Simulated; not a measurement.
# Se4PdK2, r2SCAN: a self-consistent calculation at fixed positions

Program: an electronic-structure code (development build), plane waves with its own PAW datasets. The cell is a known structure type with other elements put in, then strained and with its atoms displaced. It was generated, and needn't be a real material.

## Input

Lengths are in Å, energies in eV and positions fractional. Keys for the starting density, mixing and convergence are left out.

```yaml
crystal:
  lattice:
    - [7.065705, 0.001439, -0.102425]
    - [0.001439, 7.184769, -0.069389]
    - [-0.059569, -0.040356, 4.157682]
  atoms:
    - { symbol: Se, position: [0.221087, 0.227266, 0.982383] }
    - { symbol: Se, position: [0.773338, 0.245156, 0.008118] }
    - { symbol: Se, position: [0.764302, 0.75878, 0.988692] }
    - { symbol: Se, position: [0.234231, 0.746647, 0.039872] }
    - { symbol: Pd, position: [0.990265, 0.975337, 0.985513] }
    - { symbol: K, position: [0.51539, 0.027416, 0.520538] }
    - { symbol: K, position: [0.998509, 0.499839, 0.474029] }
kpoints:
  mp_grid: { grid: [3, 3, 4], shift: [0.5, 0.0, 0.5] }
magnetization:
  spin_polarized: false
scf:
  occupations: { method: methfessel_paxton, width: 0.0206 }
  lower_state_search: "off"
hamiltonian:
  pseudopotentials: { kind: paw }
  xc: r2scan
basis:
  ecutwfc: 500
```

## Result

- Free energy: -31985.4391 eV per cell, -4569.3484 eV per atom (its zero depends on the PAW datasets)
- Energy extrapolated to zero smearing: -31985.4390 eV per cell
- Valence electrons: 100
- k-points at the start of the run: 18
- Spin: not polarised

Electrons near each atom are the smooth valence density's integral over a sphere (radii in Å: Se 1.40, Pd 1.40, K 1.40). The spheres may overlap, only waves up to 11 Å⁻¹ are summed, and the values aren't ionic charges.

| Atom | Electrons |
|---|---|
| Se 1 | 14.86 |
| Se 2 | 14.88 |
| Se 3 | 15.04 |
| Se 4 | 14.88 |
| Pd 5 | 17.54 |
| K 6 | 7.88 |
| K 7 | 7.90 |

Long-wave Fourier components of the smooth valence density, as its integral over the cell times exp(-iG·r), in electrons:

| h k l | d, Å | Re | Im |
|---|---|---|---|
| 0 1 0 | 7.184 | 19.3 | 1.32 |
| 1 0 0 | 7.064 | 24.1 | 1.93 |
| 1 -1 0 | 5.037 | 1.34 | -0.58 |
| 1 1 0 | 5.037 | 1.81 | 2.69 |
| 0 0 1 | 4.156 | 52.2 | -0.45 |
| 1 0 -1 | 3.628 | 21.3 | 1.26 |
| 0 1 -1 | 3.628 | 12.7 | -0.32 |
| 0 2 0 | 3.592 | -23.9 | -1.24 |
| 0 1 1 | 3.567 | 18.1 | 5.94 |
| 1 0 1 | 3.538 | 16.9 | 0.11 |
| 2 0 0 | 3.532 | -21.9 | -0.40 |
| 1 1 -1 | 3.261 | 22.6 | 3.41 |
| 1 -1 -1 | 3.216 | 23.1 | -6.22 |
| 1 -2 0 | 3.202 | 10.4 | -4.13 |

This state isn't known to be the ground state.
